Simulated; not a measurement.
# Sn2Tm2Pd4, PBE: a self-consistent calculation at fixed positions

Program: an electronic-structure code (development build), plane waves with its own PAW datasets. The cell matches entry 1522425 of the Crystallography Open Database, at 1.040 times its volume per atom.

## Input

Lengths are in Å, energies in eV and positions fractional. Keys for the starting density, mixing and convergence are left out.

```yaml
crystal:
  lattice:
    - [3.41408197, 6.82816394, 3.41408197]
    - [3.41408197, 0.0, 3.41408197]
    - [-3.41408197, 0.0, 3.41408197]
  atoms:
    - { symbol: Sn, position: [0.0, 0.0, 0.0] }
    - { symbol: Sn, position: [0.5, 0.0, 0.5] }
    - { symbol: Tm, position: [0.0, 0.5, 0.5] }
    - { symbol: Tm, position: [0.5, 0.5, 0.0] }
    - { symbol: Pd, position: [0.25, 0.25, 0.0] }
    - { symbol: Pd, position: [0.75, 0.25, 0.5] }
    - { symbol: Pd, position: [0.25, 0.75, 0.5] }
    - { symbol: Pd, position: [0.75, 0.75, 0.0] }
kpoints:
  mp_grid: { grid: [3, 5, 4], shift: [0.0, 0.0, 0.0] }
magnetization:
  spin_polarized: true
scf:
  occupations: { method: fermi_dirac }
hamiltonian:
  pseudopotentials: { kind: paw }
  xc: pbe
basis:
  ecutwfc: 420
```

## Result

- Free energy: -65769.3888 eV per cell, -8221.1736 eV per atom (its zero depends on the PAW datasets)
- Energy extrapolated to zero smearing: -65769.1212 eV per cell
- Valence electrons: 146
- k-points at the start of the run: 31 (the crystal's symmetry wasn't imposed)
- Spin: collinear
- Total spin moment of the cell: about 2.9 μB

Electrons near each atom are the smooth valence density's integral over a sphere (radii in Å: Sn 1.40, Tm 1.40, Pd 1.40). The spheres may overlap, only waves up to 11 Å⁻¹ are summed, and the values aren't ionic charges. The spin moments are the program's own, from other spheres that don't overlap.

| Atom | Electrons | Spin moment, μB |
|---|---|---|
| Sn 1 | 12.23 | 0.00 |
| Sn 2 | 12.23 | 0.00 |
| Tm 3 | 20.92 | 1.46 |
| Tm 4 | 20.92 | 1.46 |
| Pd 5 | 17.23 | 0.00 |
| Pd 6 | 17.23 | 0.00 |
| Pd 7 | 17.23 | 0.00 |
| Pd 8 | 17.23 | 0.00 |

Long-wave Fourier components of the smooth valence density, as its integral over the cell times exp(-iG·r), in electrons:

| h k l | d, Å | Re | Im |
|---|---|---|---|
| 0 1 0 | 3.942 | -16.1 | 0.00 |
| 1 0 1 | 3.942 | -16.1 | 0.00 |
| 1 0 -1 | 3.942 | -16.1 | 0.00 |
| 2 1 0 | 3.942 | -16.1 | 0.00 |
| 1 1 1 | 3.414 | 0.50 | 0.00 |
| 1 1 -1 | 3.414 | 0.50 | 0.00 |
| 2 0 0 | 3.414 | 0.52 | 0.00 |
| 0 0 2 | 2.414 | 78.2 | 0.00 |
| 1 -1 1 | 2.414 | 78.2 | 0.00 |
| 1 -1 -1 | 2.414 | 78.2 | 0.00 |
| 2 2 0 | 2.414 | 78.2 | 0.00 |
| 3 1 1 | 2.414 | 78.2 | 0.00 |
| 3 1 -1 | 2.414 | 78.2 | 0.00 |
| 0 1 2 | 2.059 | -13.0 | 0.00 |

This state isn't known to be the ground state. An open f shell has many self-consistent states, and a run often ends in a higher one.
